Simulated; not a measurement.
# La2Os4, a composed functional: a self-consistent calculation at fixed positions

Program: an electronic-structure code (development build), plane waves with its own PAW datasets. The cell is strained, with displaced atoms. It was generated, and needn't be a real material.

## Input

Lengths are in Å, energies in eV and positions fractional. Keys for the starting density, mixing and convergence are left out.

```yaml
crystal:
  lattice:
    - [0.057706, 3.906762, 3.881112]
    - [3.74421, 0.095125, 3.843692]
    - [3.781684, 3.906817, 0.057651]
  atoms:
    - { symbol: La, position: [0.998108, 0.02034, 0.990063] }
    - { symbol: La, position: [0.255836, 0.242165, 0.237704] }
    - { symbol: Os, position: [0.628332, 0.62106, 0.623086] }
    - { symbol: Os, position: [0.12904, 0.645088, 0.632388] }
    - { symbol: Os, position: [0.648502, 0.627719, 0.106824] }
    - { symbol: Os, position: [0.631593, 0.110307, 0.628782] }
kpoints:
  mp_grid: { grid: [4, 4, 4], shift: [0.5, 0.5, 0.5] }
magnetization:
  spin_polarized: false
scf:
  occupations: { method: gaussian, width: 0.0158 }
  lower_state_search: "off"
hamiltonian:
  pseudopotentials: { kind: paw }
  xc: { exchange: rpw86, correlation: pbe }
basis:
  ecutwfc: 420
```

## Result

- Free energy: -58453.5974 eV per cell, -9742.2662 eV per atom (its zero depends on the PAW datasets)
- Energy extrapolated to zero smearing: -58453.5971 eV per cell
- Valence electrons: 86
- k-points at the start of the run: 32
- Spin: not polarised

Electrons near each atom are the smooth valence density's integral over a sphere (radii in Å: La 1.40, Os 1.40). The spheres may overlap, only waves up to 11 Å⁻¹ are summed, and the values aren't ionic charges.

| Atom | Electrons |
|---|---|
| La 1 | 8.50 |
| La 2 | 8.50 |
| Os 3 | 15.01 |
| Os 4 | 15.07 |
| Os 5 | 15.06 |
| Os 6 | 15.07 |

Long-wave Fourier components of the smooth valence density, as its integral over the cell times exp(-iG·r), in electrons:

| h k l | d, Å | Re | Im |
|---|---|---|---|
| 1 1 1 | 4.477 | -13.0 | -8.69 |
| 0 0 1 | 4.390 | -8.54 | 12.4 |
| 1 0 0 | 4.387 | -9.04 | 12.1 |
| 0 1 0 | 4.332 | -8.35 | 11.4 |
| 1 0 1 | 3.857 | 0.34 | 0.18 |
| 1 1 0 | 3.833 | -0.71 | -0.76 |
| 0 1 1 | 3.733 | -3.28 | -1.01 |
| 2 1 1 | 2.753 | 6.77 | 0.16 |
| 1 1 2 | 2.717 | 6.24 | -2.14 |
| 0 1 -1 | 2.686 | 6.41 | -1.12 |
| 1 2 1 | 2.681 | 5.85 | -4.53 |
| 1 0 -1 | 2.668 | 6.49 | 0.99 |
| 1 -1 0 | 2.650 | 6.15 | -0.94 |
| 2 1 2 | 2.351 | 10.6 | -13.0 |

This state isn't known to be the ground state.
